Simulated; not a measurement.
# LaZn4As3, PBE: a self-consistent calculation at fixed positions

Program: an electronic-structure code (development build), plane waves with its own PAW datasets. The cell is a known structure type with other elements put in, at an estimated volume. It was generated, and needn't be a real material.

## Input

Lengths are in Å, energies in eV and positions fractional. Keys for the starting density, mixing and convergence are left out.

```yaml
crystal:
  lattice:
    - [4.099328, 0.0, 0.0]
    - [0.0, 4.099328, 0.0]
    - [0.0, 0.0, 10.176089]
  atoms:
    - { symbol: La, position: [0.0, 0.0, 0.5] }
    - { symbol: Zn, position: [0.0, 0.5, 0.15912] }
    - { symbol: Zn, position: [0.5, 0.0, 0.15912] }
    - { symbol: Zn, position: [0.0, 0.5, 0.84088] }
    - { symbol: Zn, position: [0.5, 0.0, 0.84088] }
    - { symbol: As, position: [0.5, 0.5, 0.29233] }
    - { symbol: As, position: [0.5, 0.5, 0.70767] }
    - { symbol: As, position: [0.0, 0.0, 0.0] }
kpoints:
  mp_grid: { grid: [5, 5, 2], shift: [0.0, 0.0, 0.0] }
magnetization:
  spin_polarized: false
scf:
  occupations: { method: cold, width: 0.1187 }
  lower_state_search: "off"
hamiltonian:
  pseudopotentials: { kind: paw }
  xc: pbe
basis:
  ecutwfc: 420
```

## Result

- Free energy: -34096.2452 eV per cell, -4262.0307 eV per atom (its zero depends on the PAW datasets)
- Energy extrapolated to zero smearing: -34096.2427 eV per cell
- Valence electrons: 104
- k-points at the start of the run: 12
- Spin: not polarised

Electrons near each atom are the smooth valence density's integral over a sphere (radii in Å: La 1.40, Zn 1.40, As 1.40). The spheres may overlap, only waves up to 11 Å⁻¹ are summed, and the values aren't ionic charges.

| Atom | Electrons |
|---|---|
| La 1 | 8.04 |
| Zn 2 | 11.35 |
| Zn 3 | 11.35 |
| Zn 4 | 11.35 |
| Zn 5 | 11.35 |
| As 6 | 14.23 |
| As 7 | 14.23 |
| As 8 | 14.32 |

Long-wave Fourier components of the smooth valence density, as its integral over the cell times exp(-iG·r), in electrons:

| h k l | d, Å | Re | Im |
|---|---|---|---|
| 0 0 1 | 10.176 | 21.9 | 0.00 |
| 0 0 2 | 5.088 | -19.2 | 0.00 |
| 0 1 0 | 4.099 | -6.00 | 0.00 |
| 1 0 0 | 4.099 | -6.00 | 0.00 |
| 0 1 1 | 3.802 | 12.1 | 0.00 |
| 0 1 -1 | 3.802 | 12.1 | 0.00 |
| 1 0 1 | 3.802 | 12.1 | 0.00 |
| 1 0 -1 | 3.802 | 12.1 | 0.00 |
| 0 0 3 | 3.392 | -13.9 | 0.00 |
| 0 1 2 | 3.192 | 32.9 | 0.00 |
| 0 1 -2 | 3.192 | 32.9 | 0.00 |
| 1 0 2 | 3.192 | 32.9 | 0.00 |
| 1 0 -2 | 3.192 | 32.9 | 0.00 |
| 1 1 0 | 2.899 | 0.18 | 0.00 |

This state isn't known to be the ground state.
